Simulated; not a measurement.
# NiSb2, PBE: a self-consistent calculation at fixed positions

Program: an electronic-structure code (development build), plane waves with its own PAW datasets. The cell is a known structure type with other elements put in, at an estimated volume. It was generated, and needn't be a real material.

## Input

Lengths are in Å, energies in eV and positions fractional. Keys for the starting density, mixing and convergence are left out.

```yaml
crystal:
  lattice:
    - [3.620852, 0.0, 0.0]
    - [-1.810426, 3.135752, 0.0]
    - [0.0, -2.090498, 5.905299]
  atoms:
    - { symbol: Ni, position: [0.0, 0.0, 0.0] }
    - { symbol: Sb, position: [0.25, 0.5, 0.75] }
    - { symbol: Sb, position: [0.75, 0.5, 0.25] }
kpoints:
  mp_grid: { grid: [6, 6, 3], shift: [0.0, 0.5, 0.0] }
magnetization:
  spin_polarized: false
scf:
  occupations: { method: fermi_dirac }
  lower_state_search: "off"
hamiltonian:
  pseudopotentials: { kind: paw }
  xc: pbe
basis:
  ecutwfc: 420
```

## Result

- Free energy: -18808.6920 eV per cell, -6269.5640 eV per atom (its zero depends on the PAW datasets)
- Energy extrapolated to zero smearing: -18808.6604 eV per cell
- Valence electrons: 48
- k-points at the start of the run: 33
- Spin: not polarised

Electrons near each atom are the smooth valence density's integral over a sphere (radii in Å: Ni 1.38, Sb 1.40). The spheres may overlap, only waves up to 11 Å⁻¹ are summed, and the values aren't ionic charges.

| Atom | Electrons |
|---|---|
| Ni 1 | 17.93 |
| Sb 2 | 13.09 |
| Sb 3 | 13.09 |

Long-wave Fourier components of the smooth valence density, as its integral over the cell times exp(-iG·r), in electrons:

| h k l | d, Å | Re | Im |
|---|---|---|---|
| 0 0 1 | 5.905 | 16.6 | 0.00 |
| 0 1 -1 | 3.088 | 13.8 | 0.00 |
| 1 0 0 | 3.088 | 13.8 | 0.00 |
| 1 -1 0 | 3.088 | 13.8 | 0.00 |
| 0 1 0 | 2.956 | -3.95 | 0.00 |
| 1 0 -1 | 2.956 | -3.94 | 0.00 |
| 1 -1 1 | 2.956 | -3.94 | 0.00 |
| 0 0 2 | 2.953 | -3.89 | 0.00 |
| 0 1 -2 | 2.559 | 27.7 | 0.00 |
| 1 0 1 | 2.559 | 27.7 | 0.00 |
| 1 -1 -1 | 2.559 | 27.7 | 0.00 |
| 0 1 1 | 2.348 | 11.8 | 0.00 |
| 1 0 -2 | 2.348 | 11.8 | 0.00 |
| 1 -1 2 | 2.348 | 11.8 | 0.00 |

This state isn't known to be the ground state.
